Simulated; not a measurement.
# BaIrO3, LC-ωPBE: a self-consistent calculation at fixed positions

Program: an electronic-structure code (development build), plane waves with its own PAW datasets. The cell is strained, with displaced atoms. It was generated, and needn't be a real material.

## Input

Lengths are in Å, energies in eV and positions fractional. Keys for the starting density, mixing and convergence are left out.

```yaml
crystal:
  lattice:
    - [4.048837, 0.02099, 0.017841]
    - [0.02099, 4.075843, 0.00086]
    - [0.017841, 0.00086, 4.057482]
  atoms:
    - { symbol: Ba, position: [0.493912, 0.492367, 0.513215] }
    - { symbol: Ir, position: [0.002852, 0.011701, 0.03791] }
    - { symbol: O, position: [0.064122, 0.479636, 0.981998] }
    - { symbol: O, position: [0.543863, 0.031057, 0.874693] }
    - { symbol: O, position: [0.953661, 0.059206, 0.524144] }
kpoints:
  mp_grid: { grid: [3, 3, 3], shift: [0, 0, 0] }
magnetization:
  spin_polarized: false
scf:
  occupations: { method: fermi_dirac }
hamiltonian:
  pseudopotentials: { kind: paw }
  xc: lc_wpbe
basis:
  ecutwfc: 420
```

## Result

The hybrid ran on the mesh above. Its free energy and density were then corrected to a 5×5×5 mesh, by adding the change that a PBE run showed between the two meshes.

- Free energy: -19574.1854 eV per cell, -3914.8371 eV per atom (its zero depends on the PAW datasets)
- Valence electrons: 45
- k-points at the start of the run: 14
- Spin: not polarised

Electrons near each atom are the smooth valence density's integral over a sphere (radii in Å: Ba 1.40, Ir 1.40, O 0.95). The spheres may overlap, only waves up to 11 Å⁻¹ are summed, and the values aren't ionic charges.

| Atom | Electrons |
|---|---|
| Ba 1 | 7.46 |
| Ir 2 | 16.12 |
| O 3 | 5.73 |
| O 4 | 5.68 |
| O 5 | 5.72 |

Long-wave Fourier components of the smooth valence density, as its integral over the cell times exp(-iG·r), in electrons:

| h k l | d, Å | Re | Im |
|---|---|---|---|
| 0 1 0 | 4.076 | 11.5 | -4.70 |
| 0 0 1 | 4.057 | 10.2 | 2.59 |
| 1 0 0 | 4.049 | 11.6 | 0.42 |
| 1 1 0 | 2.887 | 8.78 | 2.25 |
| 1 0 1 | 2.879 | 8.30 | -6.58 |
| 0 1 1 | 2.876 | 7.62 | 0.58 |
| 0 1 -1 | 2.875 | 6.10 | -0.76 |
| 1 -1 0 | 2.858 | 7.65 | 5.74 |
| 1 0 -1 | 2.853 | 9.85 | 2.20 |
| 1 1 1 | 2.360 | -5.57 | -2.16 |
| 1 1 -1 | 2.345 | -2.77 | 5.46 |
| 1 -1 1 | 2.343 | -3.94 | -3.88 |
| 1 -1 -1 | 2.330 | -2.63 | 4.33 |
| 0 2 0 | 2.038 | 14.8 | -3.16 |

This state isn't known to be the ground state.
